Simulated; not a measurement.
# Fe2Cl2O2, r2SCANh: a self-consistent calculation at fixed positions

Program: an electronic-structure code (development build), plane waves with its own PAW datasets. The cell is strained, with displaced atoms. It was generated, and needn't be a real material.

## Input

Lengths are in Å, energies in eV and positions fractional. Keys for the starting density, mixing and convergence are left out.

```yaml
crystal:
  lattice:
    - [3.808315, -0.00162, -0.019563]
    - [-0.003392, 8.08213, 0.125043]
    - [-0.017089, 0.052152, 3.326482]
  atoms:
    - { symbol: Fe, position: [0.27218, 0.11042, 0.753235] }
    - { symbol: Fe, position: [0.752142, 0.876258, 0.244032] }
    - { symbol: Cl, position: [0.251037, 0.323007, 0.25522] }
    - { symbol: Cl, position: [0.74344, 0.668295, 0.767545] }
    - { symbol: O, position: [0.25058, 0.945938, 0.244688] }
    - { symbol: O, position: [0.745943, 0.047371, 0.770758] }
kpoints:
  mp_grid: { grid: [3, 1, 3], shift: [0, 0, 0] }
magnetization:
  spin_polarized: false
scf:
  occupations: { method: fermi_dirac }
hamiltonian:
  pseudopotentials: { kind: paw }
  xc: r2scanh
basis:
  ecutwfc: 500
```

## Result

The hybrid ran on the mesh above. Its free energy and density were then corrected to a 5×3×5 mesh, by adding the change that an r2SCAN run showed between the two meshes.

- Free energy: -12272.1088 eV per cell, -2045.3515 eV per atom (its zero depends on the PAW datasets)
- Valence electrons: 58
- k-points at the start of the run: 5
- Spin: not polarised

Electrons near each atom are the smooth valence density's integral over a sphere (radii in Å: Fe 1.40, Cl 1.28, O 0.95). The spheres may overlap, only waves up to 11 Å⁻¹ are summed, and the values aren't ionic charges.

| Atom | Electrons |
|---|---|
| Fe 1 | 15.74 |
| Fe 2 | 15.68 |
| Cl 3 | 6.17 |
| Cl 4 | 6.19 |
| O 5 | 5.64 |
| O 6 | 5.65 |

Long-wave Fourier components of the smooth valence density, as its integral over the cell times exp(-iG·r), in electrons:

| h k l | d, Å | Re | Im |
|---|---|---|---|
| 0 1 0 | 8.079 | 27.3 | 1.00 |
| 0 2 0 | 4.040 | 5.34 | 0.28 |
| 1 0 0 | 3.808 | -1.96 | 0.12 |
| 1 -1 0 | 3.446 | 19.1 | -1.82 |
| 1 1 0 | 3.444 | -21.6 | 0.39 |
| 0 0 1 | 3.325 | 1.78 | -0.06 |
| 0 1 1 | 3.109 | 12.8 | 1.00 |
| 0 1 -1 | 3.042 | -10.6 | -0.01 |
| 1 -2 0 | 2.772 | 11.0 | -3.07 |
| 1 2 0 | 2.770 | -11.6 | 0.47 |
| 0 3 0 | 2.693 | -1.95 | -0.80 |
| 0 2 1 | 2.607 | 30.2 | 1.80 |
| 0 2 -1 | 2.529 | -28.4 | -2.43 |
| 1 0 -1 | 2.518 | -7.35 | 2.68 |

This state isn't known to be the ground state.
